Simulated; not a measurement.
# Br2Mo6Se6, PBE: a self-consistent calculation at fixed positions

Program: an electronic-structure code (development build), plane waves with its own PAW datasets. The cell is a known structure type with other elements put in, at an estimated volume. It was generated, and needn't be a real material.

## Input

Lengths are in Å, energies in eV and positions fractional. Keys for the starting density, mixing and convergence are left out.

```yaml
crystal:
  lattice:
    - [6.731681, 0.0, 0.0]
    - [-0.519964, 6.711568, 0.0]
    - [-0.519964, -0.561805, 6.688018]
  atoms:
    - { symbol: Br, position: [0.18894, 0.18894, 0.18894] }
    - { symbol: Br, position: [0.81106, 0.81106, 0.81106] }
    - { symbol: Mo, position: [0.22024, 0.40792, 0.54803] }
    - { symbol: Mo, position: [0.54803, 0.22024, 0.40792] }
    - { symbol: Mo, position: [0.40792, 0.54803, 0.22024] }
    - { symbol: Mo, position: [0.77976, 0.59208, 0.45197] }
    - { symbol: Mo, position: [0.45197, 0.77976, 0.59208] }
    - { symbol: Mo, position: [0.59208, 0.45197, 0.77976] }
    - { symbol: Se, position: [0.37551, 0.13347, 0.7199] }
    - { symbol: Se, position: [0.7199, 0.37551, 0.13347] }
    - { symbol: Se, position: [0.13347, 0.7199, 0.37551] }
    - { symbol: Se, position: [0.62449, 0.86653, 0.2801] }
    - { symbol: Se, position: [0.2801, 0.62449, 0.86653] }
    - { symbol: Se, position: [0.86653, 0.2801, 0.62449] }
kpoints:
  mp_grid: { grid: [3, 3, 3], shift: [0.0, 0.0, 0.0] }
magnetization:
  spin_polarized: false
scf:
  occupations: { method: fermi_dirac }
  lower_state_search: "off"
hamiltonian:
  pseudopotentials: { kind: paw }
  xc: pbe
basis:
  ecutwfc: 420
```

## Result

- Free energy: -68124.2588 eV per cell, -4866.0185 eV per atom (its zero depends on the PAW datasets)
- Energy extrapolated to zero smearing: -68124.1365 eV per cell
- Valence electrons: 194
- k-points at the start of the run: 6
- Spin: not polarised

Electrons near each atom are the smooth valence density's integral over a sphere (radii in Å: Br 1.40, Mo 1.40, Se 1.40). The spheres may overlap, only waves up to 11 Å⁻¹ are summed, and the values aren't ionic charges.

| Atom | Electrons |
|---|---|
| Br 1 | 6.10 |
| Br 2 | 6.10 |
| Mo 3 | 12.85 |
| Mo 4 | 12.85 |
| Mo 5 | 12.85 |
| Mo 6 | 12.85 |
| Mo 7 | 12.85 |
| Mo 8 | 12.85 |
| Se 9 | 15.29 |
| Se 10 | 15.29 |
| Se 11 | 15.29 |
| Se 12 | 15.29 |
| Se 13 | 15.29 |
| Se 14 | 15.29 |

Long-wave Fourier components of the smooth valence density, as its integral over the cell times exp(-iG·r), in electrons:

| h k l | d, Å | Re | Im |
|---|---|---|---|
| 0 0 1 | 6.688 | -41.6 | 0.00 |
| 1 0 0 | 6.688 | -41.6 | 0.00 |
| 0 1 0 | 6.688 | -41.6 | 0.00 |
| 1 0 -1 | 4.940 | -15.1 | 0.00 |
| 0 1 -1 | 4.940 | -15.1 | 0.00 |
| 1 -1 0 | 4.940 | -15.1 | 0.00 |
| 1 0 1 | 4.543 | 13.0 | 0.00 |
| 0 1 1 | 4.543 | 13.0 | 0.00 |
| 1 1 0 | 4.543 | 13.0 | 0.00 |
| 1 1 -1 | 3.974 | 11.5 | 0.00 |
| 1 -1 1 | 3.974 | 11.5 | 0.00 |
| 1 -1 -1 | 3.974 | 11.5 | 0.00 |
| 1 1 1 | 3.574 | 26.6 | 0.00 |
| 0 0 2 | 3.344 | -23.6 | 0.00 |

This state isn't known to be the ground state.
